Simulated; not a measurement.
# Tl6I2Ge2, PBEsol: a self-consistent calculation at fixed positions

Program: an electronic-structure code (development build), plane waves with its own PAW datasets. The cell is a known structure type with other elements put in, at an estimated volume. It was generated, and needn't be a real material.

## Input

Lengths are in Å, energies in eV and positions fractional. Keys for the starting density, mixing and convergence are left out.

```yaml
crystal:
  lattice:
    - [3.710052, 6.425998, 0.0]
    - [-3.710052, 6.425998, 0.0]
    - [0.0, 0.0, 6.6032]
  atoms:
    - { symbol: Tl, position: [0.16078, 0.16078, 0.25] }
    - { symbol: Tl, position: [0.83922, 0.32156, 0.75] }
    - { symbol: Tl, position: [0.67844, 0.16078, 0.25] }
    - { symbol: Tl, position: [0.83922, 0.83922, 0.75] }
    - { symbol: Tl, position: [0.16078, 0.67844, 0.25] }
    - { symbol: Tl, position: [0.32156, 0.83922, 0.75] }
    - { symbol: I, position: [0.66667, 0.66666, 0.25] }
    - { symbol: I, position: [0.33333, 0.33334, 0.75] }
    - { symbol: Ge, position: [0.0, 0.0, 0.0] }
    - { symbol: Ge, position: [0.0, 0.0, 0.5] }
kpoints:
  mp_grid: { grid: [3, 3, 3], shift: [0.0, 0.0, 0.5] }
magnetization:
  spin_polarized: false
scf:
  occupations: { method: fermi_dirac }
  lower_state_search: "off"
hamiltonian:
  pseudopotentials: { kind: paw }
  xc: pbesol
basis:
  ecutwfc: 420
```

## Result

- Free energy: -91143.4684 eV per cell, -9114.3468 eV per atom (its zero depends on the PAW datasets)
- Energy extrapolated to zero smearing: -91143.3691 eV per cell
- Valence electrons: 140
- k-points at the start of the run: 6
- Spin: not polarised

Electrons near each atom are the smooth valence density's integral over a sphere (radii in Å: Tl 1.40, I 1.40, Ge 1.40). The spheres may overlap, only waves up to 11 Å⁻¹ are summed, and the values aren't ionic charges.

| Atom | Electrons |
|---|---|
| Tl 1 | 11.32 |
| Tl 2 | 11.32 |
| Tl 3 | 11.32 |
| Tl 4 | 11.32 |
| Tl 5 | 11.32 |
| Tl 6 | 11.32 |
| I 7 | 15.04 |
| I 8 | 15.04 |
| Ge 9 | 13.20 |
| Ge 10 | 13.20 |

Long-wave Fourier components of the smooth valence density, as its integral over the cell times exp(-iG·r), in electrons:

| h k l | d, Å | Re | Im |
|---|---|---|---|
| 1 1 0 | 6.426 | 24.3 | 0.00 |
| 0 1 0 | 6.426 | 24.3 | 0.00 |
| 1 0 0 | 6.426 | 24.3 | 0.00 |
| 0 1 1 | 4.605 | 7.79 | 0.00 |
| 0 1 -1 | 4.605 | -7.79 | 0.00 |
| 1 0 1 | 4.605 | 7.79 | 0.00 |
| 1 0 -1 | 4.605 | -7.79 | 0.00 |
| 1 1 1 | 4.605 | -7.79 | 0.00 |
| 1 1 -1 | 4.605 | 7.79 | 0.00 |
| 1 2 0 | 3.710 | 29.0 | 0.00 |
| 2 1 0 | 3.710 | 29.0 | 0.00 |
| 1 -1 0 | 3.710 | 29.0 | 0.00 |
| 0 0 2 | 3.302 | -46.7 | 0.00 |
| 2 2 0 | 3.213 | -12.7 | 0.00 |

This state isn't known to be the ground state.
